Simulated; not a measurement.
# CrSe, a composed functional: a self-consistent calculation at fixed positions

Program: an electronic-structure code (development build), plane waves with its own PAW datasets. The cell is a known structure type with other elements put in, at an estimated volume. It was generated, and needn't be a real material.

## Input

Lengths are in Å, energies in eV and positions fractional. Keys for the starting density, mixing and convergence are left out.

```yaml
crystal:
  lattice:
    - [0.0, 2.644833, 2.644833]
    - [2.644833, 0.0, 2.644833]
    - [2.644833, 2.644833, 0.0]
  atoms:
    - { symbol: Cr, position: [0.0, 0.0, 0.0] }
    - { symbol: Se, position: [0.5, 0.5, 0.5] }
kpoints:
  mp_grid: { grid: [4, 4, 4], shift: [0, 0, 0] }
magnetization:
  spin_polarized: false
scf:
  occupations: { method: fermi_dirac }
hamiltonian:
  pseudopotentials: { kind: paw }
  xc: { preset: r2scan0, exx: 0.064 }
basis:
  ecutwfc: 500
```

## Result

The hybrid ran on the mesh above. Its free energy and density were then corrected to a 6×6×6 mesh, by adding the change that an r2SCAN run showed between the two meshes.

- Free energy: -8858.4378 eV per cell, -4429.2189 eV per atom (its zero depends on the PAW datasets)
- Valence electrons: 30
- k-points at the start of the run: 8
- Spin: not polarised

Electrons near each atom are the smooth valence density's integral over a sphere (radii in Å: Cr 1.40, Se 1.40). The spheres may overlap, only waves up to 11 Å⁻¹ are summed, and the values aren't ionic charges.

| Atom | Electrons |
|---|---|
| Cr 1 | 13.04 |
| Se 2 | 15.24 |

Long-wave Fourier components of the smooth valence density, as the integral over the cell of the density times exp(-iG·r), in electrons:

| h k l | d, Å | Re | Im |
|---|---|---|---|
| 0 0 1 | 3.054 | -1.56 | 0.00 |
| 0 1 0 | 3.054 | -1.56 | 0.00 |
| 1 0 0 | 3.054 | -1.56 | 0.00 |
| 1 1 1 | 3.054 | -1.56 | 0.00 |
| 0 1 1 | 2.645 | 18.5 | 0.00 |
| 1 0 1 | 2.645 | 18.5 | 0.00 |
| 1 1 0 | 2.645 | 18.5 | 0.00 |
| 1 2 1 | 1.870 | 13.4 | 0.00 |
| 2 1 1 | 1.870 | 13.4 | 0.00 |
| 0 1 -1 | 1.870 | 13.4 | 0.00 |
| 1 0 -1 | 1.870 | 13.4 | 0.00 |
| 1 1 2 | 1.870 | 13.4 | 0.00 |
| 1 -1 0 | 1.870 | 13.4 | 0.00 |
| 1 2 2 | 1.595 | -1.04 | 0.00 |

This state isn't known to be the ground state. Spin polarisation was switched off, and a magnetic state may lie much lower.
